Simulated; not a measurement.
# H2SnGa2, HSE06 with spin-orbit coupling: a self-consistent calculation at fixed positions

Program: an electronic-structure code (development build), plane waves with its own PAW datasets. The cell is a known structure type with other elements put in, at an estimated volume. It was generated, and needn't be a real material.

## Input

Lengths are in Å, energies in eV and positions fractional. Keys for the starting density, mixing and convergence are left out.

```yaml
crystal:
  lattice:
    - [2.181135, 3.777834, 0.0]
    - [-2.181135, 3.777834, 0.0]
    - [0.0, 0.0, 4.719162]
  atoms:
    - { symbol: H, position: [0.3333, 0.3334, 0.1232] }
    - { symbol: H, position: [0.6667, 0.6666, 0.8768] }
    - { symbol: Sn, position: [0.0, 0.0, 0.0] }
    - { symbol: Ga, position: [0.3333, 0.3334, 0.468] }
    - { symbol: Ga, position: [0.6667, 0.6666, 0.532] }
kpoints:
  mp_grid: { grid: [3, 3, 2], shift: [0, 0, 0] }
magnetization:
  noncollinear: true
  spin_orbit: true
scf:
  occupations: { method: gaussian, width: 0.0158 }
hamiltonian:
  pseudopotentials: { kind: paw_fr }
  xc: hse06
basis:
  ecutwfc: 420
```

## Result

The hybrid ran on the mesh above. Its free energy and density were then corrected to a 5×5×4 mesh, by adding the change that a PBE run showed between the two meshes.

- Free energy: -13622.1458 eV per cell, -2724.4292 eV per atom (its zero depends on the PAW datasets)
- Valence electrons: 42
- k-points at the start of the run: 8
- Spin: spinor wavefunctions, with every site's spin moment under 0.01 μB

Electrons near each atom are the smooth valence density's integral over a sphere (radii in Å: H 0.66, Sn 1.40, Ga 1.40). The spheres may overlap, only waves up to 11 Å⁻¹ are summed, and the values aren't ionic charges.

| Atom | Electrons |
|---|---|
| H 1 | 0.65 |
| H 2 | 0.65 |
| Sn 3 | 11.89 |
| Ga 4 | 12.20 |
| Ga 5 | 12.20 |

Long-wave Fourier components of the smooth valence density, as its integral over the cell times exp(-iG·r), in electrons:

| h k l | d, Å | Re | Im |
|---|---|---|---|
| 0 0 1 | 4.719 | -9.58 | 0.00 |
| 0 1 0 | 3.778 | -1.42 | 0.00 |
| 1 0 0 | 3.778 | -1.39 | 0.00 |
| 1 1 0 | 3.778 | -1.39 | 0.00 |
| 0 1 1 | 2.949 | 12.3 | 0.00 |
| 0 1 -1 | 2.949 | 20.2 | 0.00 |
| 1 0 1 | 2.949 | 12.3 | 0.00 |
| 1 0 -1 | 2.949 | 20.2 | 0.00 |
| 1 1 1 | 2.949 | 20.2 | 0.00 |
| 1 1 -1 | 2.949 | 12.3 | 0.00 |
| 0 0 2 | 2.360 | 20.9 | 0.00 |
| 1 2 0 | 2.181 | 21.6 | 0.00 |
| 1 -1 0 | 2.181 | 21.6 | 0.00 |
| 2 1 0 | 2.181 | 21.7 | 0.00 |

This state isn't known to be the ground state.
